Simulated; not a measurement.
# Pd4Be4, a composed functional: a self-consistent calculation at fixed positions

Program: an electronic-structure code (development build), plane waves with its own PAW datasets. The cell is a known structure type with other elements put in, at an estimated volume. It was generated, and needn't be a real material.

## Input

Lengths are in Å, energies in eV and positions fractional. Keys for the starting density, mixing and convergence are left out.

```yaml
crystal:
  lattice:
    - [4.38432116, 0.0, 0.0]
    - [0.0, 4.38432116, 0.0]
    - [0.0, 0.0, 4.38432116]
  atoms:
    - { symbol: Pd, position: [0.15, 0.15, 0.15] }
    - { symbol: Pd, position: [0.35, 0.85, 0.65] }
    - { symbol: Pd, position: [0.65, 0.35, 0.85] }
    - { symbol: Pd, position: [0.85, 0.65, 0.35] }
    - { symbol: Be, position: [0.844, 0.844, 0.844] }
    - { symbol: Be, position: [0.656, 0.156, 0.344] }
    - { symbol: Be, position: [0.344, 0.656, 0.156] }
    - { symbol: Be, position: [0.156, 0.344, 0.656] }
kpoints:
  mp_grid: { grid: [4, 4, 4], shift: [0.0, 0.0, 0.0] }
magnetization:
  spin_polarized: false
scf:
  occupations: { method: fermi_dirac }
  lower_state_search: "off"
hamiltonian:
  pseudopotentials: { kind: paw }
  xc:
    exchange: { pbe: { weight: 1.0, kappa: 1.02, mu: 0.2687 } }
    correlation: lyp
basis:
  ecutwfc: 420
```

## Result

- Free energy: -28422.4598 eV per cell, -3552.8075 eV per atom (its zero depends on the PAW datasets)
- Energy extrapolated to zero smearing: -28422.4144 eV per cell
- Valence electrons: 80
- k-points at the start of the run: 11
- Spin: not polarised

Electrons near each atom are the smooth valence density's integral over a sphere (radii in Å: Pd 1.40, Be 1.31). The spheres may overlap, only waves up to 11 Å⁻¹ are summed, and the values aren't ionic charges.

| Atom | Electrons |
|---|---|
| Pd 1 | 17.81 |
| Pd 2 | 17.81 |
| Pd 3 | 17.81 |
| Pd 4 | 17.81 |
| Be 5 | 2.45 |
| Be 6 | 2.45 |
| Be 7 | 2.45 |
| Be 8 | 2.45 |

Long-wave Fourier components of the smooth valence density, as the integral over the cell of the density times exp(-iG·r), in electrons:

| h k l | d, Å | Re | Im |
|---|---|---|---|
| 0 1 1 | 3.100 | 0.00 | -21.6 |
| 0 1 -1 | 3.100 | 0.00 | -21.6 |
| 1 0 1 | 3.100 | 0.00 | -21.6 |
| 1 0 -1 | 3.100 | 0.00 | 21.6 |
| 1 1 0 | 3.100 | 0.00 | -21.6 |
| 1 -1 0 | 3.100 | 0.00 | -21.6 |
| 1 1 1 | 2.531 | 8.36 | 20.3 |
| 1 1 -1 | 2.531 | 8.36 | -20.3 |
| 1 -1 1 | 2.531 | 8.36 | -20.3 |
| 1 -1 -1 | 2.531 | 8.36 | 20.3 |
| 0 0 2 | 2.192 | -10.6 | 0.00 |
| 0 2 0 | 2.192 | -10.6 | 0.00 |
| 2 0 0 | 2.192 | -10.6 | 0.00 |
| 0 1 2 | 1.961 | 0.00 | -16.0 |

This state isn't known to be the ground state.
